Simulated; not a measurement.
# K2Cu2S8Ho4, PBE: a self-consistent calculation at fixed positions

Program: an electronic-structure code (development build), plane waves with its own PAW datasets. The cell is disordered. It was generated, and needn't be a real material.

## Input

Lengths are in Å, energies in eV and positions fractional. Keys for the starting density, mixing and convergence are left out.

```yaml
crystal:
  lattice:
    - [7.419248, 0.439504, 0.410393]
    - [0.119352, 7.273565, -0.166199]
    - [-0.061643, -0.853975, 7.099372]
  atoms:
    - { symbol: K, position: [0.509259, 0.93348, 0.447139] }
    - { symbol: K, position: [0.07304, 0.801264, 0.576267] }
    - { symbol: Cu, position: [0.645037, 0.463817, 0.884588] }
    - { symbol: Cu, position: [0.6084, 0.096971, 0.855759] }
    - { symbol: S, position: [0.309367, 0.317464, 0.851793] }
    - { symbol: S, position: [0.665245, 0.296572, 0.549196] }
    - { symbol: S, position: [0.023664, 0.809616, 0.168573] }
    - { symbol: S, position: [0.443701, 0.558973, 0.620107] }
    - { symbol: Ho, position: [0.795221, 0.533628, 0.278857] }
    - { symbol: Ho, position: [0.058619, 0.280069, 0.550601] }
    - { symbol: Ho, position: [0.996932, 0.145866, 0.99044] }
    - { symbol: Ho, position: [0.373739, 0.804048, 0.981434] }
    - { symbol: S, position: [0.078331, 0.562001, 0.878377] }
    - { symbol: S, position: [0.505627, 0.286813, 0.269517] }
    - { symbol: S, position: [0.730936, 0.896246, 0.088191] }
    - { symbol: S, position: [0.191053, 0.494747, 0.166585] }
kpoints:
  mp_grid: { grid: [3, 3, 3], shift: [0.0, 0.0, 0.5] }
magnetization:
  spin_polarized: false
scf:
  occupations: { method: fermi_dirac }
  lower_state_search: "off"
hamiltonian:
  pseudopotentials: { kind: paw }
  xc: pbe
basis:
  ecutwfc: 420
```

## Result

- Free energy: -68813.7494 eV per cell, -4300.8593 eV per atom (its zero depends on the PAW datasets)
- Energy extrapolated to zero smearing: -68812.3229 eV per cell
- Valence electrons: 188
- k-points at the start of the run: 14
- Spin: not polarised

Electrons near each atom are the smooth valence density's integral over a sphere (radii in Å: K 1.40, Cu 1.40, S 1.32, Ho 1.40). The spheres may overlap, only waves up to 11 Å⁻¹ are summed, and the values aren't ionic charges.

| Atom | Electrons |
|---|---|
| K 1 | 7.92 |
| K 2 | 7.91 |
| Cu 3 | 18.27 |
| Cu 4 | 18.26 |
| S 5 | 5.27 |
| S 6 | 5.29 |
| S 7 | 5.38 |
| S 8 | 5.24 |
| Ho 9 | 18.95 |
| Ho 10 | 18.92 |
| Ho 11 | 18.93 |
| Ho 12 | 18.93 |
| S 13 | 5.36 |
| S 14 | 5.15 |
| S 15 | 5.30 |
| S 16 | 5.24 |

Long-wave Fourier components of the smooth valence density, as the integral over the cell of the density times exp(-iG·r), in electrons:

| h k l | d, Å | Re | Im |
|---|---|---|---|
| 1 0 0 | 7.414 | -0.80 | 16.0 |
| 0 1 0 | 7.179 | -11.2 | -18.8 |
| 0 0 1 | 7.069 | 33.6 | 13.8 |
| 0 1 -1 | 5.449 | -6.18 | -2.53 |
| 1 1 0 | 5.378 | 9.49 | -28.1 |
| 1 0 1 | 5.250 | -8.55 | -10.3 |
| 1 0 -1 | 4.992 | -22.9 | 20.0 |
| 1 -1 0 | 4.962 | -17.7 | 2.92 |
| 0 1 1 | 4.706 | 30.8 | 16.6 |
| 1 1 -1 | 4.439 | 31.6 | -18.4 |
| 1 -1 1 | 4.345 | -18.6 | -1.08 |
| 1 1 1 | 4.138 | 14.1 | 11.8 |
| 1 -1 -1 | 3.827 | 7.79 | 9.52 |
| 2 0 0 | 3.707 | 23.6 | -28.0 |

This state isn't known to be the ground state. Spin polarisation was switched off, and a magnetic state may lie much lower.
